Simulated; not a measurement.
# Sr2Ir4, PBE with spin-orbit coupling: a self-consistent calculation at fixed positions

Program: an electronic-structure code (development build), plane waves with its own PAW datasets. The cell is a crystal's, with a point defect. It was generated, and needn't be a real material.

## Input

Lengths are in Å, energies in eV and positions fractional. Keys for the starting density, mixing and convergence are left out.

```yaml
crystal:
  lattice:
    - [0.09893, 3.928366, 4.045672]
    - [3.912511, 0.172605, 3.971997]
    - [4.05894, 4.00112, 0.026176]
  atoms:
    - { symbol: Sr, position: [0.98289, 0.956871, 0.999444] }
    - { symbol: Ir, position: [0.304918, 0.224491, 0.243277], spin: 1, spin_axis: [0.71215, 0.70201, 0.00459] }
    - { symbol: Sr, position: [0.621763, 0.640892, 0.619365] }
    - { symbol: Ir, position: [0.179648, 0.635898, 0.538051], spin: 1, spin_axis: [0.71215, 0.70201, 0.00459] }
    - { symbol: Ir, position: [0.679625, 0.632843, 0.083266], spin: 1, spin_axis: [0.71215, 0.70201, 0.00459] }
    - { symbol: Ir, position: [0.589262, 0.126735, 0.646509], spin: 1, spin_axis: [0.71215, 0.70201, 0.00459] }
kpoints:
  mp_grid: { grid: [4, 4, 4], shift: [0.0, 0.0, 0.0] }
magnetization:
  noncollinear: true
  spin_orbit: true
scf:
  occupations: { method: fermi_dirac }
hamiltonian:
  pseudopotentials: { kind: paw_fr }
  xc: pbe
basis:
  ecutwfc: 420
```

## Result

- Free energy: -54954.8532 eV per cell, -9159.1422 eV per atom (its zero depends on the PAW datasets)
- Energy extrapolated to zero smearing: -54954.7244 eV per cell
- Valence electrons: 88
- k-points at the start of the run: 64
- Spin: spinor wavefunctions, with every site's spin moment under 0.01 μB

Electrons near each atom are the smooth valence density's integral over a sphere (radii in Å: Sr 1.40, Ir 1.40). The spheres may overlap, only waves up to 11 Å⁻¹ are summed, and the values aren't ionic charges.

| Atom | Electrons |
|---|---|
| Sr 1 | 8.23 |
| Ir 2 | 15.58 |
| Sr 3 | 8.52 |
| Ir 4 | 15.89 |
| Ir 5 | 15.88 |
| Ir 6 | 15.94 |

Long-wave Fourier components of the smooth valence density, as its integral over the cell times exp(-iG·r), in electrons:

| h k l | d, Å | Re | Im |
|---|---|---|---|
| 1 1 1 | 4.660 | -14.1 | -8.52 |
| 0 0 1 | 4.619 | -7.14 | -1.54 |
| 1 0 0 | 4.502 | -13.9 | 0.04 |
| 0 1 0 | 4.391 | -3.96 | 4.26 |
| 1 1 0 | 3.994 | -9.45 | 10.4 |
| 0 1 1 | 3.930 | -1.76 | 6.27 |
| 1 0 1 | 3.872 | -5.70 | 10.2 |
| 1 1 2 | 2.849 | 16.4 | 4.77 |
| 1 0 -1 | 2.820 | 12.4 | 12.7 |
| 2 1 1 | 2.817 | 15.7 | -1.84 |
| 1 2 1 | 2.783 | 17.4 | 1.62 |
| 0 1 -1 | 2.745 | 6.81 | -1.91 |
| 1 -1 0 | 2.675 | 7.00 | -6.56 |
| 2 2 1 | 2.421 | 10.4 | -10.5 |

This state isn't known to be the ground state.
